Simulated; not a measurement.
# S3AlF6, a composed functional: a self-consistent calculation at fixed positions

Program: an electronic-structure code (development build), plane waves with its own PAW datasets. The cell is a known structure type with other elements put in, at an estimated volume. It was generated, and needn't be a real material.

## Input

Lengths are in Å, energies in eV and positions fractional. Keys for the starting density, mixing and convergence are left out.

```yaml
crystal:
  lattice:
    - [0.0, 3.958046, 3.958046]
    - [3.958046, 0.0, 3.958046]
    - [3.958046, 3.958046, 0.0]
  atoms:
    - { symbol: S, position: [0.75, 0.75, 0.75] }
    - { symbol: S, position: [0.25, 0.25, 0.25] }
    - { symbol: S, position: [0.0, 0.0, 0.0] }
    - { symbol: Al, position: [0.5, 0.5, 0.5] }
    - { symbol: F, position: [0.3067, 0.6933, 0.6933] }
    - { symbol: F, position: [0.6933, 0.3067, 0.6933] }
    - { symbol: F, position: [0.6933, 0.3067, 0.3067] }
    - { symbol: F, position: [0.3067, 0.6933, 0.3067] }
    - { symbol: F, position: [0.6933, 0.6933, 0.3067] }
    - { symbol: F, position: [0.3067, 0.3067, 0.6933] }
kpoints:
  mp_grid: { grid: [4, 4, 4], shift: [0.0, 0.0, 0.0] }
magnetization:
  spin_polarized: false
scf:
  occupations: { method: gaussian, width: 0.04 }
  lower_state_search: "off"
hamiltonian:
  pseudopotentials: { kind: paw }
  xc: { exchange: r2scan, correlation: pbe }
basis:
  ecutwfc: 500
```

## Result

- Free energy: -8099.0388 eV per cell, -809.9039 eV per atom (its zero depends on the PAW datasets)
- Energy extrapolated to zero smearing: -8099.0330 eV per cell
- Valence electrons: 63
- k-points at the start of the run: 8
- Spin: not polarised

Electrons near each atom are the smooth valence density's integral over a sphere (radii in Å: S 1.32, Al 1.40, F 0.96). The spheres may overlap, only waves up to 11 Å⁻¹ are summed, and the values aren't ionic charges.

| Atom | Electrons |
|---|---|
| S 1 | 4.57 |
| S 2 | 4.57 |
| S 3 | 4.43 |
| Al 4 | 12.76 |
| F 5 | 6.87 |
| F 6 | 6.87 |
| F 7 | 6.87 |
| F 8 | 6.87 |
| F 9 | 6.87 |
| F 10 | 6.87 |

Long-wave Fourier components of the smooth valence density, as its integral over the cell times exp(-iG·r), in electrons:

| h k l | d, Å | Re | Im |
|---|---|---|---|
| 0 1 0 | 4.570 | -10.8 | 0.00 |
| 1 0 0 | 4.570 | -10.8 | 0.00 |
| 0 0 1 | 4.570 | -10.8 | 0.00 |
| 1 1 1 | 4.570 | -10.8 | 0.00 |
| 0 1 1 | 3.958 | 12.7 | 0.00 |
| 1 0 1 | 3.958 | 12.7 | 0.00 |
| 1 1 0 | 3.958 | 12.7 | 0.00 |
| 1 -1 0 | 2.799 | 1.14 | 0.00 |
| 0 1 -1 | 2.799 | 1.14 | 0.00 |
| 1 0 -1 | 2.799 | 1.14 | 0.00 |
| 1 2 1 | 2.799 | 1.14 | 0.00 |
| 2 1 1 | 2.799 | 1.14 | 0.00 |
| 1 1 2 | 2.799 | 1.14 | 0.00 |
| 0 2 1 | 2.387 | 2.93 | 0.00 |

This state isn't known to be the ground state.
